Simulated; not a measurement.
# NaTiSe2, B3LYP: a self-consistent calculation at fixed positions

Program: an electronic-structure code (development build), plane waves with its own PAW datasets. The cell is a known structure type with other elements put in, at an estimated volume. It was generated, and needn't be a real material.

## Input

Lengths are in Å, energies in eV and positions fractional. Keys for the starting density, mixing and convergence are left out.

```yaml
crystal:
  lattice:
    - [1.902312, 3.294894, 0.0]
    - [-1.902312, 3.294894, 0.0]
    - [0.0, -2.196596, 6.930413]
  atoms:
    - { symbol: Na, position: [0.5, 0.5, 0.5] }
    - { symbol: Ti, position: [0.0, 0.0, 0.0], spin: 1.0 }
    - { symbol: Se, position: [0.2656, 0.2656, 0.7968] }
    - { symbol: Se, position: [0.7344, 0.7344, 0.2032] }
kpoints:
  mp_grid: { grid: [6, 6, 3], shift: [0, 0, 0] }
magnetization:
  spin_polarized: true
scf:
  occupations: { method: fermi_dirac }
hamiltonian:
  pseudopotentials: { kind: paw }
  xc: b3lyp
basis:
  ecutwfc: 420
```

## Result

- Free energy: -14958.5003 eV per cell, -3739.6251 eV per atom (its zero depends on the PAW datasets)
- Energy extrapolated to zero smearing: -14958.5002 eV per cell
- Valence electrons: 53
- k-points at the start of the run: 34
- Spin: collinear
- Total spin moment of the cell: about 1.0 μB

Electrons near each atom are the smooth valence density's integral over a sphere (radii in Å: Na 1.40, Ti 1.40, Se 1.40). The spheres may overlap, only waves up to 11 Å⁻¹ are summed, and the values aren't ionic charges. The spin moments are the program's own, from other spheres that don't overlap.

| Atom | Electrons | Spin moment, μB |
|---|---|---|
| Na 1 | 8.25 | 0.00 |
| Ti 2 | 10.81 | 0.85 |
| Se 3 | 15.26 | -0.01 |
| Se 4 | 15.26 | -0.01 |

Long-wave Fourier components of the smooth valence density, as its integral over the cell times exp(-iG·r), in electrons:

| h k l | d, Å | Re | Im |
|---|---|---|---|
| 0 0 1 | 6.930 | 10.9 | 0.00 |
| 0 0 2 | 3.465 | -4.96 | 0.00 |
| 1 1 -1 | 3.254 | -1.38 | 0.00 |
| 0 1 0 | 3.254 | -1.38 | 0.00 |
| 1 0 0 | 3.254 | -1.38 | 0.00 |
| 1 1 0 | 3.141 | -7.88 | 0.00 |
| 0 1 -1 | 3.141 | -7.88 | 0.00 |
| 1 0 -1 | 3.141 | -7.88 | 0.00 |
| 0 1 1 | 2.783 | 32.5 | 0.00 |
| 1 0 1 | 2.783 | 32.5 | 0.00 |
| 1 1 -2 | 2.783 | 32.5 | 0.00 |
| 0 1 -2 | 2.583 | -9.14 | 0.00 |
| 1 0 -2 | 2.583 | -9.14 | 0.00 |
| 1 1 1 | 2.583 | -9.14 | 0.00 |

This state isn't known to be the ground state.
